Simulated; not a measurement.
# CsCd4Er3, r2SCAN: a self-consistent calculation at fixed positions

Program: an electronic-structure code (development build), plane waves with its own PAW datasets. The cell is a known structure type with other elements put in, at an estimated volume. It was generated, and needn't be a real material.

## Input

Lengths are in Å, energies in eV and positions fractional. Keys for the starting density, mixing and convergence are left out.

```yaml
crystal:
  lattice:
    - [4.552951, 0.0, 0.0]
    - [-2.276476, 3.942975, 0.0]
    - [-2.276476, 1.314325, 12.529294]
  atoms:
    - { symbol: Cs, position: [0.5, 0.5, 0.5] }
    - { symbol: Cd, position: [0.08647, 0.91353, 0.25941] }
    - { symbol: Cd, position: [0.91353, 0.08647, 0.74059] }
    - { symbol: Cd, position: [0.30242, 0.69758, 0.90726] }
    - { symbol: Cd, position: [0.69758, 0.30242, 0.09274] }
    - { symbol: Er, position: [0.231, 0.769, 0.693] }
    - { symbol: Er, position: [0.769, 0.231, 0.307] }
    - { symbol: Er, position: [0.0, 0.0, 0.0] }
kpoints:
  mp_grid: { grid: [5, 5, 2], shift: [0.5, 0.5, 0.5] }
magnetization:
  spin_polarized: false
scf:
  occupations: { method: fermi_dirac }
hamiltonian:
  pseudopotentials: { kind: paw }
  xc: r2scan
basis:
  ecutwfc: 500
```

## Result

- Free energy: -75043.9515 eV per cell, -9380.4939 eV per atom (its zero depends on the PAW datasets)
- Energy extrapolated to zero smearing: -75043.3515 eV per cell
- Valence electrons: 155
- k-points at the start of the run: 25 (the crystal's symmetry wasn't imposed)
- Spin: not polarised

Electrons near each atom are the smooth valence density's integral over a sphere (radii in Å: Cs 1.40, Cd 1.40, Er 1.40). The spheres may overlap, only waves up to 11 Å⁻¹ are summed, and the values aren't ionic charges.

| Atom | Electrons |
|---|---|
| Cs 1 | 6.73 |
| Cd 2 | 19.02 |
| Cd 3 | 19.02 |
| Cd 4 | 18.95 |
| Cd 5 | 18.95 |
| Er 6 | 20.22 |
| Er 7 | 20.22 |
| Er 8 | 20.09 |

Long-wave Fourier components of the smooth valence density, as its integral over the cell times exp(-iG·r), in electrons:

| h k l | d, Å | Re | Im |
|---|---|---|---|
| 0 0 1 | 12.529 | 28.3 | 0.00 |
| 0 0 2 | 6.265 | -25.0 | 0.00 |
| 0 0 3 | 4.176 | 42.8 | 0.00 |
| 0 1 0 | 3.921 | 32.9 | 0.00 |
| 1 -1 -1 | 3.921 | 32.9 | 0.00 |
| 1 0 0 | 3.921 | 32.9 | 0.00 |
| 0 1 1 | 3.859 | -21.4 | 0.00 |
| 1 -1 0 | 3.859 | -21.4 | 0.00 |
| 1 0 -1 | 3.859 | -21.4 | 0.00 |
| 0 1 -1 | 3.636 | 39.3 | 0.00 |
| 1 -1 -2 | 3.636 | 39.3 | 0.00 |
| 1 0 1 | 3.636 | 39.3 | 0.00 |
| 0 1 2 | 3.492 | -26.5 | 0.00 |
| 1 -1 1 | 3.492 | -26.5 | 0.00 |

This state isn't known to be the ground state.
